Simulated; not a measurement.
# Rb2NaCrF6, revPBE: a self-consistent calculation at fixed positions

Program: an electronic-structure code (development build), plane waves with its own PAW datasets. The cell is strained, with displaced atoms. It was generated, and needn't be a real material.

## Input

Lengths are in Å, energies in eV and positions fractional. Keys for the starting density, mixing and convergence are left out.

```yaml
crystal:
  lattice:
    - [-0.066426, 4.042489, 4.03048]
    - [4.094434, -0.083575, 4.047629]
    - [4.093995, 4.059198, -0.083135]
  atoms:
    - { symbol: Rb, position: [0.229633, 0.31593, 0.188751] }
    - { symbol: Rb, position: [0.71413, 0.80397, 0.727431] }
    - { symbol: Na, position: [0.503415, 0.511261, 0.477828] }
    - { symbol: Cr, position: [0.004399, 0.994031, 0.993231] }
    - { symbol: F, position: [0.772578, 0.225649, 0.198908] }
    - { symbol: F, position: [0.253281, 0.787095, 0.216006] }
    - { symbol: F, position: [0.205983, 0.787937, 0.749503] }
    - { symbol: F, position: [0.791196, 0.24574, 0.751009] }
    - { symbol: F, position: [0.250937, 0.234964, 0.707702] }
    - { symbol: F, position: [0.797198, 0.789084, 0.225845] }
kpoints:
  mp_grid: { grid: [4, 4, 4], shift: [0.5, 0.0, 0.5] }
magnetization:
  spin_polarized: false
scf:
  occupations: { method: gaussian, width: 0.1108 }
  lower_state_search: "off"
hamiltonian:
  pseudopotentials: { kind: paw }
  xc: revpbe
basis:
  ecutwfc: 420
```

## Result

- Free energy: -16280.3614 eV per cell, -1628.0361 eV per atom (its zero depends on the PAW datasets)
- Energy extrapolated to zero smearing: -16280.2760 eV per cell
- Valence electrons: 83
- k-points at the start of the run: 32
- Spin: not polarised

Electrons near each atom are the smooth valence density's integral over a sphere (radii in Å: Rb 1.40, Na 1.40, Cr 1.40, F 0.96). The spheres may overlap, only waves up to 11 Å⁻¹ are summed, and the values aren't ionic charges.

| Atom | Electrons |
|---|---|
| Rb 1 | 7.52 |
| Rb 2 | 7.52 |
| Na 3 | 8.54 |
| Cr 4 | 15.27 |
| F 5 | 6.78 |
| F 6 | 6.75 |
| F 7 | 6.77 |
| F 8 | 6.76 |
| F 9 | 6.74 |
| F 10 | 6.84 |

Long-wave Fourier components of the smooth valence density, as the integral over the cell of the density times exp(-iG·r), in electrons:

| h k l | d, Å | Re | Im |
|---|---|---|---|
| 0 1 0 | 4.773 | 9.70 | 0.64 |
| 0 0 1 | 4.773 | 8.01 | 0.23 |
| 1 0 0 | 4.746 | 9.19 | -0.68 |
| 1 1 1 | 4.644 | 11.0 | 0.21 |
| 0 1 1 | 4.127 | 19.8 | 2.92 |
| 1 0 1 | 4.091 | 20.0 | 0.15 |
| 1 1 0 | 4.079 | 20.0 | 1.67 |
| 1 -1 0 | 2.930 | 12.9 | 2.45 |
| 1 0 -1 | 2.925 | 13.9 | -0.21 |
| 0 1 -1 | 2.925 | 11.9 | -3.18 |
| 1 1 2 | 2.882 | 12.3 | 3.32 |
| 1 2 1 | 2.878 | 14.3 | -4.98 |
| 2 1 1 | 2.854 | 14.2 | 9.44 |
| 1 -1 -1 | 2.501 | -1.89 | 0.21 |

This state isn't known to be the ground state. Spin polarisation was switched off, and a magnetic state may lie much lower.
